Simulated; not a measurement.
# AuBr, PBE: a self-consistent calculation at fixed positions

Program: an electronic-structure code (development build), plane waves with its own PAW datasets. The cell is a known structure type with other elements put in, at an estimated volume. It was generated, and needn't be a real material.

## Input

Lengths are in Å, energies in eV and positions fractional. Keys for the starting density, mixing and convergence are left out.

```yaml
crystal:
  lattice:
    - [0.0, 2.835136, 2.835136]
    - [2.835136, 0.0, 2.835136]
    - [2.835136, 2.835136, 0.0]
  atoms:
    - { symbol: Au, position: [0.0, 0.0, 0.0] }
    - { symbol: Br, position: [0.5, 0.5, 0.5] }
kpoints:
  mp_grid: { grid: [6, 6, 6], shift: [0.0, 0.0, 0.0] }
magnetization:
  spin_polarized: false
scf:
  occupations: { method: fermi_dirac, width: 0.0345 }
  lower_state_search: "off"
hamiltonian:
  pseudopotentials: { kind: paw }
  xc: pbe
basis:
  ecutwfc: 420
```

## Result

- Free energy: -15932.0463 eV per cell, -7966.0232 eV per atom (its zero depends on the PAW datasets)
- Energy extrapolated to zero smearing: -15932.0448 eV per cell
- Valence electrons: 26
- k-points at the start of the run: 16
- Spin: not polarised

Electrons near each atom are the smooth valence density's integral over a sphere (radii in Å: Au 1.40, Br 1.40). The spheres may overlap, only waves up to 11 Å⁻¹ are summed, and the values aren't ionic charges.

| Atom | Electrons |
|---|---|
| Au 1 | 17.68 |
| Br 2 | 6.06 |

Long-wave Fourier components of the smooth valence density, as the integral over the cell of the density times exp(-iG·r), in electrons:

| h k l | d, Å | Re | Im |
|---|---|---|---|
| 0 0 1 | 3.274 | 9.35 | 0.00 |
| 0 1 0 | 3.274 | 9.35 | 0.00 |
| 1 0 0 | 3.274 | 9.35 | 0.00 |
| 1 1 1 | 3.274 | 9.35 | 0.00 |
| 0 1 1 | 2.835 | 13.7 | 0.00 |
| 1 0 1 | 2.835 | 13.7 | 0.00 |
| 1 1 0 | 2.835 | 13.7 | 0.00 |
| 1 2 1 | 2.005 | 7.93 | 0.00 |
| 2 1 1 | 2.005 | 7.93 | 0.00 |
| 0 1 -1 | 2.005 | 7.93 | 0.00 |
| 1 0 -1 | 2.005 | 7.93 | 0.00 |
| 1 1 2 | 2.005 | 7.93 | 0.00 |
| 1 -1 0 | 2.005 | 7.93 | 0.00 |
| 0 1 2 | 1.710 | 5.10 | 0.00 |

This state isn't known to be the ground state.
